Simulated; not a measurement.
# Ba4Ge2Se8, a composed functional: a self-consistent calculation at fixed positions

Program: an electronic-structure code (development build), plane waves with its own PAW datasets. The cell matches entry 7222505 of the Crystallography Open Database, at 0.991 times its volume per atom.

## Input

Lengths are in Å, energies in eV and positions fractional. Keys for the starting density, mixing and convergence are left out.

```yaml
crystal:
  lattice:
    - [6.97415441, 0.0, 0.0]
    - [0.0, 7.07185119, 0.0]
    - [-2.99782569, 0.0, 8.64012376]
  atoms:
    - { symbol: Ba, position: [0.2854, 0.25, 0.07688] }
    - { symbol: Ba, position: [0.7146, 0.75, 0.92312] }
    - { symbol: Ba, position: [0.21266, 0.25, 0.5458] }
    - { symbol: Ba, position: [0.78734, 0.75, 0.4542] }
    - { symbol: Ge, position: [0.79291, 0.25, 0.71097] }
    - { symbol: Ge, position: [0.20709, 0.75, 0.28903] }
    - { symbol: Se, position: [0.63161, 0.25, 0.44204] }
    - { symbol: Se, position: [0.36839, 0.75, 0.55796] }
    - { symbol: Se, position: [0.98951, 0.49117, 0.22706] }
    - { symbol: Se, position: [0.01049, 0.99117, 0.77294] }
    - { symbol: Se, position: [0.01049, 0.50883, 0.77294] }
    - { symbol: Se, position: [0.98951, 0.00883, 0.22706] }
    - { symbol: Se, position: [0.5857, 0.25, 0.86643] }
    - { symbol: Se, position: [0.4143, 0.75, 0.13357] }
kpoints:
  mp_grid: { grid: [3, 3, 2], shift: [0.5, 0.5, 0.5] }
magnetization:
  spin_polarized: false
scf:
  occupations: { method: gaussian, width: 0.0352 }
  lower_state_search: "off"
hamiltonian:
  pseudopotentials: { kind: paw }
  xc: { exchange: b88, correlation: lyp }
total_charge: 2
basis:
  ecutwfc: 420
```

## Result

- Free energy: -76358.5673 eV per cell, -5454.1834 eV per atom (its zero depends on the PAW datasets)
- Energy extrapolated to zero smearing: -76358.5607 eV per cell
- Valence electrons: 194
- k-points at the start of the run: 6
- Spin: not polarised

Electrons near each atom are the smooth valence density's integral over a sphere (radii in Å: Ba 1.40, Ge 1.40, Se 1.40). The spheres may overlap, only waves up to 11 Å⁻¹ are summed, and the values aren't ionic charges.

| Atom | Electrons |
|---|---|
| Ba 1 | 7.29 |
| Ba 2 | 7.29 |
| Ba 3 | 7.33 |
| Ba 4 | 7.33 |
| Ge 5 | 13.22 |
| Ge 6 | 13.22 |
| Se 7 | 14.96 |
| Se 8 | 14.96 |
| Se 9 | 15.04 |
| Se 10 | 15.04 |
| Se 11 | 15.04 |
| Se 12 | 15.04 |
| Se 13 | 15.00 |
| Se 14 | 15.00 |

Long-wave Fourier components of the smooth valence density, as its integral over the cell times exp(-iG·r), in electrons:

| h k l | d, Å | Re | Im |
|---|---|---|---|
| 0 0 1 | 8.640 | -7.03 | 0.00 |
| 1 0 0 | 6.589 | 20.5 | 0.00 |
| 1 0 -1 | 6.335 | 28.0 | 0.00 |
| 0 1 1 | 5.473 | 29.0 | 0.00 |
| 0 1 -1 | 5.473 | -29.0 | 0.00 |
| 1 1 0 | 4.821 | 32.6 | 0.00 |
| 1 -1 0 | 4.821 | -32.6 | 0.00 |
| 1 1 -1 | 4.719 | -8.10 | 0.00 |
| 1 -1 -1 | 4.719 | 8.10 | 0.00 |
| 1 0 1 | 4.567 | -20.4 | 0.00 |
| 0 0 2 | 4.320 | -37.7 | 0.00 |
| 1 0 -2 | 4.320 | -35.6 | 0.00 |
| 1 1 1 | 3.837 | -18.5 | 0.00 |
| 1 -1 1 | 3.837 | 18.5 | 0.00 |

This state isn't known to be the ground state.
